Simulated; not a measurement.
# FeSnAg2S4, r2SCAN: a self-consistent calculation at fixed positions

Program: an electronic-structure code (development build), plane waves with its own PAW datasets. The cell is strained, with displaced atoms. It was generated, and needn't be a real material.

## Input

Lengths are in Å, energies in eV and positions fractional. Keys for the starting density, mixing and convergence are left out.

```yaml
crystal:
  lattice:
    - [0.100987, 5.795811, 0.083049]
    - [5.898064, 0.100987, 0.145623]
    - [2.860498, 2.869112, -5.420642]
  atoms:
    - { symbol: Fe, position: [0.995311, 0.02529, 0.994189] }
    - { symbol: Sn, position: [0.496893, 0.481307, 0.996523] }
    - { symbol: Ag, position: [0.269598, 0.748102, 0.483496] }
    - { symbol: Ag, position: [0.721966, 0.240515, 0.529326] }
    - { symbol: S, position: [0.35439, 0.43056, 0.760861] }
    - { symbol: S, position: [0.626419, 0.107408, 0.280962] }
    - { symbol: S, position: [0.888408, 0.884688, 0.72325] }
    - { symbol: S, position: [0.124748, 0.631358, 0.238007] }
kpoints:
  mp_grid: { grid: [4, 4, 3], shift: [0.5, 0.0, 0.5] }
magnetization:
  spin_polarized: true
scf:
  occupations: { method: fermi_dirac }
hamiltonian:
  pseudopotentials: { kind: paw }
  xc: r2scan
basis:
  ecutwfc: 500
```

## Result

- Free energy: -29356.8898 eV per cell, -3669.6112 eV per atom (its zero depends on the PAW datasets)
- Energy extrapolated to zero smearing: -29356.8847 eV per cell
- Valence electrons: 92
- k-points at the start of the run: 24
- Spin: collinear
- Total spin moment of the cell: about 4.0 μB

Electrons near each atom are the smooth valence density's integral over a sphere (radii in Å: Fe 1.40, Sn 1.40, Ag 1.40, S 1.32). The spheres may overlap, only waves up to 11 Å⁻¹ are summed, and the values aren't ionic charges. The spin moments are the program's own, from other spheres that don't overlap.

| Atom | Electrons | Spin moment, μB |
|---|---|---|
| Fe 1 | 14.93 | 3.44 |
| Sn 2 | 12.30 | 0.00 |
| Ag 3 | 18.28 | 0.03 |
| Ag 4 | 18.14 | 0.03 |
| S 5 | 5.63 | 0.03 |
| S 6 | 5.39 | 0.05 |
| S 7 | 5.33 | 0.06 |
| S 8 | 5.34 | 0.05 |

Long-wave Fourier components of the smooth valence density, as its integral over the cell times exp(-iG·r), in electrons:

| h k l | d, Å | Re | Im |
|---|---|---|---|
| 0 0 1 | 5.528 | -8.34 | 2.10 |
| 0 1 0 | 5.308 | 3.16 | -1.81 |
| 1 0 0 | 5.189 | -1.35 | -0.56 |
| 0 1 1 | 5.096 | 4.38 | -4.16 |
| 1 0 1 | 5.074 | 3.68 | -0.60 |
| 1 1 1 | 4.200 | -7.34 | 0.56 |
| 1 -1 0 | 4.062 | -7.66 | 3.73 |
| 1 1 0 | 3.437 | 48.9 | 14.2 |
| 1 -1 1 | 3.297 | 46.0 | 12.4 |
| 1 1 2 | 3.260 | 45.7 | -11.2 |
| 1 -1 -1 | 3.251 | 46.9 | -9.90 |
| 0 1 -1 | 3.196 | -2.20 | -2.52 |
| 1 0 -1 | 3.149 | 10.3 | -0.86 |
| 1 0 2 | 3.071 | 6.19 | -0.91 |

This state isn't known to be the ground state.
